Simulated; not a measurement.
# Ba2SnB2O6Mg, r2SCAN: a self-consistent calculation at fixed positions

Program: an electronic-structure code (development build), plane waves with its own PAW datasets. The cell is a stack of two films. It was generated, and needn't be a real material.

## Input

Lengths are in Å, energies in eV and positions fractional. Keys for the starting density, mixing and convergence are left out.

```yaml
crystal:
  lattice:
    - [4.290128, 0.008561, 0.047256]
    - [0.011134, 5.614949, -0.072515]
    - [0.090769, -0.107125, 8.471141]
  atoms:
    - { symbol: Ba, position: [0.429632, 0.803448, 0.1057] }
    - { symbol: Ba, position: [0.930143, 0.304254, 0.321557] }
    - { symbol: Sn, position: [0.547259, 0.779562, 0.628033] }
    - { symbol: B, position: [0.556391, 0.310559, 0.846177] }
    - { symbol: B, position: [0.048343, 0.902492, 0.888305] }
    - { symbol: O, position: [0.700055, 0.467073, 0.742639] }
    - { symbol: O, position: [0.175023, 0.610557, 0.533144] }
    - { symbol: O, position: [0.279834, 0.370048, 0.862223] }
    - { symbol: O, position: [0.405036, 0.094624, 0.513218] }
    - { symbol: O, position: [0.921265, 0.945668, 0.731414] }
    - { symbol: O, position: [0.321166, 0.835936, 0.865499] }
    - { symbol: Mg, position: [0.048785, 0.277734, 0.631736] }
kpoints:
  mp_grid: { grid: [4, 3, 2], shift: [0.0, 0.0, 0.5] }
magnetization:
  spin_polarized: false
scf:
  occupations: { method: fermi_dirac, width: 0.0768 }
  lower_state_search: "off"
hamiltonian:
  pseudopotentials: { kind: paw }
  xc: r2scan
basis:
  ecutwfc: 500
```

## Result

- Free energy: -23618.8673 eV per cell, -1968.2389 eV per atom (its zero depends on the PAW datasets)
- Energy extrapolated to zero smearing: -23618.8252 eV per cell
- Valence electrons: 86
- k-points at the start of the run: 12
- Spin: not polarised

Electrons near each atom are the smooth valence density's integral over a sphere (radii in Å: Ba 1.40, Sn 1.40, B 1.15, O 0.95, Mg 1.40). The spheres may overlap, only waves up to 11 Å⁻¹ are summed, and the values aren't ionic charges.

| Atom | Electrons |
|---|---|
| Ba 1 | 7.58 |
| Ba 2 | 7.36 |
| Sn 3 | 12.35 |
| B 4 | 4.85 |
| B 5 | 4.69 |
| O 6 | 5.90 |
| O 7 | 5.64 |
| O 8 | 5.95 |
| O 9 | 5.62 |
| O 10 | 5.86 |
| O 11 | 6.11 |
| Mg 12 | 9.43 |

Long-wave Fourier components of the smooth valence density, as its integral over the cell times exp(-iG·r), in electrons:

| h k l | d, Å | Re | Im |
|---|---|---|---|
| 0 0 1 | 8.467 | -13.5 | 29.5 |
| 0 1 0 | 5.614 | 0.83 | 3.90 |
| 0 1 -1 | 4.735 | 5.64 | 5.24 |
| 0 1 1 | 4.625 | -2.08 | 4.74 |
| 1 0 0 | 4.289 | -4.20 | -9.62 |
| 0 0 2 | 4.234 | -4.61 | -9.93 |
| 1 0 1 | 3.861 | -2.90 | -4.06 |
| 1 0 -1 | 3.793 | -5.36 | -0.41 |
| 0 1 -2 | 3.423 | -6.38 | 6.82 |
| 1 1 0 | 3.416 | -2.61 | -17.1 |
| 1 -1 0 | 3.401 | -4.60 | 14.9 |
| 0 1 2 | 3.339 | 11.9 | 1.23 |
| 1 -1 1 | 3.192 | 0.23 | 2.42 |
| 1 1 1 | 3.170 | 12.9 | 4.96 |

This state isn't known to be the ground state.
